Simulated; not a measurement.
# Tl24Y8, a composed functional: a self-consistent calculation at fixed positions

Program: an electronic-structure code (development build), plane waves with its own PAW datasets. The cell is disordered. It was generated, and needn't be a real material.

## Input

Lengths are in Å, energies in eV and positions fractional. Keys for the starting density, mixing and convergence are left out.

```yaml
crystal:
  lattice:
    - [10.149843, 0.338154, 0.029297]
    - [0.111589, 8.639988, -0.233644]
    - [0.270024, 0.370125, 9.444819]
  atoms:
    - { symbol: Tl, position: [0.544916, 0.775578, 0.106724] }
    - { symbol: Tl, position: [0.872301, 0.645608, 0.521782] }
    - { symbol: Tl, position: [0.596039, 0.07131, 0.006843] }
    - { symbol: Tl, position: [0.413125, 0.460565, 0.578824] }
    - { symbol: Tl, position: [0.739145, 0.834891, 0.84436] }
    - { symbol: Tl, position: [0.323218, 0.075195, 0.654373] }
    - { symbol: Tl, position: [0.460334, 0.025041, 0.282149] }
    - { symbol: Tl, position: [0.993089, 0.844868, 0.693436] }
    - { symbol: Tl, position: [0.258394, 0.378278, 0.346355] }
    - { symbol: Tl, position: [0.143184, 0.431366, 0.613788] }
    - { symbol: Tl, position: [0.628227, 0.691148, 0.419637] }
    - { symbol: Tl, position: [0.919938, 0.0522, 0.324236] }
    - { symbol: Tl, position: [0.33708, 0.193283, 0.064038] }
    - { symbol: Tl, position: [0.757831, 0.263741, 0.853982] }
    - { symbol: Tl, position: [0.764005, 0.566492, 0.092695] }
    - { symbol: Tl, position: [0.177983, 0.084173, 0.418047] }
    - { symbol: Tl, position: [0.386522, 0.814717, 0.501988] }
    - { symbol: Tl, position: [0.694776, 0.406623, 0.584559] }
    - { symbol: Tl, position: [0.903834, 0.90286, 0.067208] }
    - { symbol: Tl, position: [0.041806, 0.606267, 0.113467] }
    - { symbol: Tl, position: [0.136237, 0.712339, 0.461364] }
    - { symbol: Tl, position: [0.989652, 0.416502, 0.364216] }
    - { symbol: Tl, position: [0.239541, 0.723725, 0.808269] }
    - { symbol: Tl, position: [0.522226, 0.221154, 0.750507] }
    - { symbol: "Y", position: [0.950505, 0.278095, 0.084024] }
    - { symbol: "Y", position: [0.522126, 0.441153, 0.229862] }
    - { symbol: "Y", position: [0.543053, 0.550295, 0.858181] }
    - { symbol: "Y", position: [0.928535, 0.539481, 0.823105] }
    - { symbol: "Y", position: [0.12687, 0.050926, 0.887353] }
    - { symbol: "Y", position: [0.945106, 0.183842, 0.614825] }
    - { symbol: "Y", position: [0.220955, 0.863106, 0.175906] }
    - { symbol: "Y", position: [0.665163, 0.037485, 0.508587] }
kpoints:
  mp_grid: { grid: [2, 2, 2], shift: [0.5, 0.0, 0.5] }
magnetization:
  spin_polarized: false
scf:
  occupations: { method: fermi_dirac, width: 0.0291 }
  lower_state_search: "off"
hamiltonian:
  pseudopotentials: { kind: paw }
  xc: { exchange: r2scan, correlation: pbe }
basis:
  ecutwfc: 500
```

## Result

- Free energy: -305824.2807 eV per cell, -9557.0088 eV per atom (its zero depends on the PAW datasets)
- Energy extrapolated to zero smearing: -305824.2537 eV per cell
- Valence electrons: 400
- k-points at the start of the run: 4
- Spin: not polarised

Electrons near each atom are the smooth valence density's integral over a sphere (radii in Å: Tl 1.40, Y 1.40). The spheres may overlap, only waves up to 11 Å⁻¹ are summed, and the values aren't ionic charges.

| Atom | Electrons |
|---|---|
| Tl 1 | 11.52 |
| Tl 2 | 11.61 |
| Tl 3 | 11.51 |
| Tl 4 | 11.52 |
| Tl 5 | 11.44 |
| Tl 6 | 11.56 |
| Tl 7 | 11.57 |
| Tl 8 | 11.62 |
| Tl 9 | 11.56 |
| Tl 10 | 11.58 |
| Tl 11 | 11.52 |
| Tl 12 | 11.50 |
| Tl 13 | 11.43 |
| Tl 14 | 11.63 |
| Tl 15 | 11.54 |
| Tl 16 | 11.57 |
| Tl 17 | 11.52 |
| Tl 18 | 11.55 |
| Tl 19 | 11.46 |
| Tl 20 | 11.50 |
| Tl 21 | 11.54 |
| Tl 22 | 11.60 |
| Tl 23 | 11.34 |
| Tl 24 | 11.68 |
| Y 25 | 8.95 |
| Y 26 | 8.82 |
| Y 27 | 8.85 |
| Y 28 | 8.98 |
| Y 29 | 8.97 |
| Y 30 | 8.99 |
| Y 31 | 8.89 |
| Y 32 | 8.82 |

Long-wave Fourier components of the smooth valence density, as its integral over the cell times exp(-iG·r), in electrons:

| h k l | d, Å | Re | Im |
|---|---|---|---|
| 1 0 0 | 10.139 | 9.91 | 2.30 |
| 0 0 1 | 9.450 | -24.1 | 3.72 |
| 0 1 0 | 8.634 | 0.81 | 5.26 |
| 1 0 1 | 7.027 | -17.7 | 30.0 |
| 1 0 -1 | 6.805 | 7.76 | 30.7 |
| 1 1 0 | 6.727 | -13.8 | -5.08 |
| 1 -1 0 | 6.430 | -3.49 | -25.6 |
| 0 1 1 | 6.410 | 23.8 | -2.57 |
| 0 1 -1 | 6.340 | 10.8 | 7.79 |
| 1 1 1 | 5.560 | -23.3 | 28.6 |
| 1 1 -1 | 5.405 | 16.5 | -19.3 |
| 1 -1 1 | 5.347 | 19.0 | -17.5 |
| 1 -1 -1 | 5.286 | -20.0 | -4.01 |
| 2 0 0 | 5.070 | 16.0 | -2.84 |

This state isn't known to be the ground state.
